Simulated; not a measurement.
# Co3Si2Ce, PBE: a self-consistent calculation at fixed positions

Program: an electronic-structure code (development build), plane waves with its own PAW datasets. The cell is a known structure type with other elements put in, then strained and with its atoms displaced. It was generated, and needn't be a real material.

## Input

Lengths are in Å, energies in eV and positions fractional. Keys for the starting density, mixing and convergence are left out.

```yaml
crystal:
  lattice:
    - [2.731123, 4.762319, -0.025555]
    - [-2.769987, 4.784757, 0.014019]
    - [-0.023755, -0.003998, 3.283554]
  atoms:
    - { symbol: Co, position: [0.487609, 0.507131, 0.479717] }
    - { symbol: Co, position: [0.50019, 0.002197, 0.509577] }
    - { symbol: Co, position: [0.997739, 0.507132, 0.500677] }
    - { symbol: Si, position: [0.326561, 0.334142, 0.000385] }
    - { symbol: Si, position: [0.672757, 0.666417, 0.001707] }
    - { symbol: Ce, position: [0.994811, 0.018008, 0.013557] }
kpoints:
  mp_grid: { grid: [4, 4, 6], shift: [0.0, 0.5, 0.0] }
magnetization:
  spin_polarized: false
scf:
  occupations: { method: gaussian, width: 0.1539 }
  lower_state_search: "off"
hamiltonian:
  pseudopotentials: { kind: paw }
  xc: pbe
basis:
  ecutwfc: 420
```

## Result

- Free energy: -23229.0226 eV per cell, -3871.5038 eV per atom (its zero depends on the PAW datasets)
- Energy extrapolated to zero smearing: -23228.9799 eV per cell
- Valence electrons: 71
- k-points at the start of the run: 48
- Spin: not polarised

Electrons near each atom are the smooth valence density's integral over a sphere (radii in Å: Co 1.39, Si 1.40, Ce 1.40). The spheres may overlap, only waves up to 11 Å⁻¹ are summed, and the values aren't ionic charges.

| Atom | Electrons |
|---|---|
| Co 1 | 17.07 |
| Co 2 | 17.11 |
| Co 3 | 17.20 |
| Si 4 | 4.01 |
| Si 5 | 3.97 |
| Ce 6 | 9.40 |

Long-wave Fourier components of the smooth valence density, as its integral over the cell times exp(-iG·r), in electrons:

| h k l | d, Å | Re | Im |
|---|---|---|---|
| 0 1 0 | 4.783 | -9.52 | 0.24 |
| 1 1 0 | 4.773 | -9.67 | 0.54 |
| 1 0 0 | 4.749 | -9.27 | -0.68 |
| 0 0 1 | 3.283 | -31.5 | -1.31 |
| 1 2 0 | 2.764 | -6.74 | -1.17 |
| 1 -1 0 | 2.750 | -6.80 | 1.16 |
| 2 1 0 | 2.745 | -6.63 | -1.52 |
| 0 1 1 | 2.721 | 14.8 | 0.57 |
| 1 0 -1 | 2.718 | 14.9 | 0.32 |
| 1 1 -1 | 2.708 | 14.9 | 1.39 |
| 1 1 1 | 2.702 | 14.9 | -3.86 |
| 0 1 -1 | 2.693 | 14.6 | -3.21 |
| 1 0 1 | 2.684 | 14.5 | 1.39 |
| 0 2 0 | 2.392 | 35.1 | -2.87 |

This state isn't known to be the ground state.
